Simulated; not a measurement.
# SrTiO3, PBE: a self-consistent calculation at fixed positions

Program: an electronic-structure code (development build), plane waves with its own PAW datasets. The cell is a known structure type with other elements put in, then strained and with its atoms displaced. It was generated, and needn't be a real material.

## Input

Lengths are in Å, energies in eV and positions fractional. Keys for the starting density, mixing and convergence are left out.

```yaml
crystal:
  lattice:
    - [-3.845592, -0.009391, -0.021399]
    - [0.008592, -2.763832, 2.780073]
    - [0.021961, 2.728422, 2.744765]
  atoms:
    - { symbol: Sr, position: [0.97192, 0.993347, 0.076197] }
    - { symbol: Ti, position: [0.521926, 0.487855, 0.522767] }
    - { symbol: O, position: [0.992418, 0.528863, 0.455977] }
    - { symbol: O, position: [0.493189, 0.990257, 0.497541] }
    - { symbol: O, position: [0.597585, 0.47209, 0.97355] }
kpoints:
  mp_grid: { grid: [5, 5, 5], shift: [0.5, 0.5, 0.5] }
magnetization:
  spin_polarized: false
scf:
  occupations: { method: fermi_dirac }
  lower_state_search: "off"
hamiltonian:
  pseudopotentials: { kind: paw }
  xc: pbe
basis:
  ecutwfc: 420
```

## Result

- Free energy: -7753.6127 eV per cell, -1550.7225 eV per atom (its zero depends on the PAW datasets)
- Energy extrapolated to zero smearing: -7753.6127 eV per cell
- Valence electrons: 40
- k-points at the start of the run: 63
- Spin: not polarised

Electrons near each atom are the smooth valence density's integral over a sphere (radii in Å: Sr 1.40, Ti 1.40, O 0.95). The spheres may overlap, only waves up to 11 Å⁻¹ are summed, and the values aren't ionic charges.

| Atom | Electrons |
|---|---|
| Sr 1 | 8.22 |
| Ti 2 | 12.38 |
| O 3 | 5.79 |
| O 4 | 5.75 |
| O 5 | 5.80 |

Long-wave Fourier components of the smooth valence density, as its integral over the cell times exp(-iG·r), in electrons:

| h k l | d, Å | Re | Im |
|---|---|---|---|
| 0 1 0 | 3.920 | -7.44 | -0.05 |
| 0 0 1 | 3.870 | -8.08 | -2.21 |
| 1 0 0 | 3.845 | -6.65 | 5.23 |
| 0 1 1 | 2.762 | 6.48 | -3.63 |
| 1 -1 0 | 2.751 | 5.24 | -4.82 |
| 0 1 -1 | 2.746 | 5.44 | 1.44 |
| 1 0 -1 | 2.743 | 7.08 | 6.70 |
| 1 1 0 | 2.739 | 6.11 | -1.20 |
| 1 0 1 | 2.712 | 6.66 | -2.37 |
| 1 -1 -1 | 2.255 | 6.12 | -1.08 |
| 1 1 -1 | 2.240 | 6.48 | -1.66 |
| 1 1 1 | 2.232 | 7.86 | 0.36 |
| 1 -1 1 | 2.229 | 7.10 | 0.61 |
| 0 2 0 | 1.960 | 15.3 | 1.21 |

This state isn't known to be the ground state.
